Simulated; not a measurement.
# InAuY, r2SCAN: a self-consistent calculation at fixed positions

Program: an electronic-structure code (development build), plane waves with its own PAW datasets. The cell is a known structure type with other elements put in, at an estimated volume. It was generated, and needn't be a real material.

## Input

Lengths are in Å, energies in eV and positions fractional. Keys for the starting density, mixing and convergence are left out.

```yaml
crystal:
  lattice:
    - [0.0, 3.234243, 3.234243]
    - [3.234243, 0.0, 3.234243]
    - [3.234243, 3.234243, 0.0]
  atoms:
    - { symbol: In, position: [0.0, 0.0, 0.0] }
    - { symbol: Au, position: [0.25, 0.25, 0.25] }
    - { symbol: "Y", position: [0.5, 0.5, 0.5] }
kpoints:
  mp_grid: { grid: [5, 5, 5], shift: [0.0, 0.0, 0.0] }
magnetization:
  spin_polarized: false
scf:
  occupations: { method: tetrahedron }
  lower_state_search: "off"
hamiltonian:
  pseudopotentials: { kind: paw }
  xc: r2scan
basis:
  ecutwfc: 500
```

## Result

- Free energy: -22637.0979 eV per cell, -7545.6993 eV per atom (its zero depends on the PAW datasets)
- Valence electrons: 43
- k-points at the start of the run: 10
- Spin: not polarised

Electrons near each atom are the smooth valence density's integral over a sphere (radii in Å: In 1.40, Au 1.40, Y 1.40). The spheres may overlap, only waves up to 11 Å⁻¹ are summed, and the values aren't ionic charges.

| Atom | Electrons |
|---|---|
| In 1 | 11.67 |
| Au 2 | 18.19 |
| Y 3 | 8.98 |

Long-wave Fourier components of the smooth valence density, as the integral over the cell of the density times exp(-iG·r), in electrons:

| h k l | d, Å | Re | Im |
|---|---|---|---|
| 0 0 1 | 3.735 | 2.45 | -13.8 |
| 0 1 0 | 3.735 | 2.45 | -13.8 |
| 1 0 0 | 3.735 | 2.45 | -13.8 |
| 1 1 1 | 3.735 | 2.45 | 13.8 |
| 0 1 1 | 3.234 | 1.25 | 0.00 |
| 1 0 1 | 3.234 | 1.25 | 0.00 |
| 1 1 0 | 3.234 | 1.25 | 0.00 |
| 0 1 -1 | 2.287 | 17.9 | 0.00 |
| 1 0 -1 | 2.287 | 17.9 | 0.00 |
| 1 1 2 | 2.287 | 17.9 | 0.00 |
| 1 2 1 | 2.287 | 17.9 | 0.00 |
| 1 -1 0 | 2.287 | 17.9 | 0.00 |
| 2 1 1 | 2.287 | 17.9 | 0.00 |
| 0 1 2 | 1.950 | 1.84 | 6.62 |

This state isn't known to be the ground state.
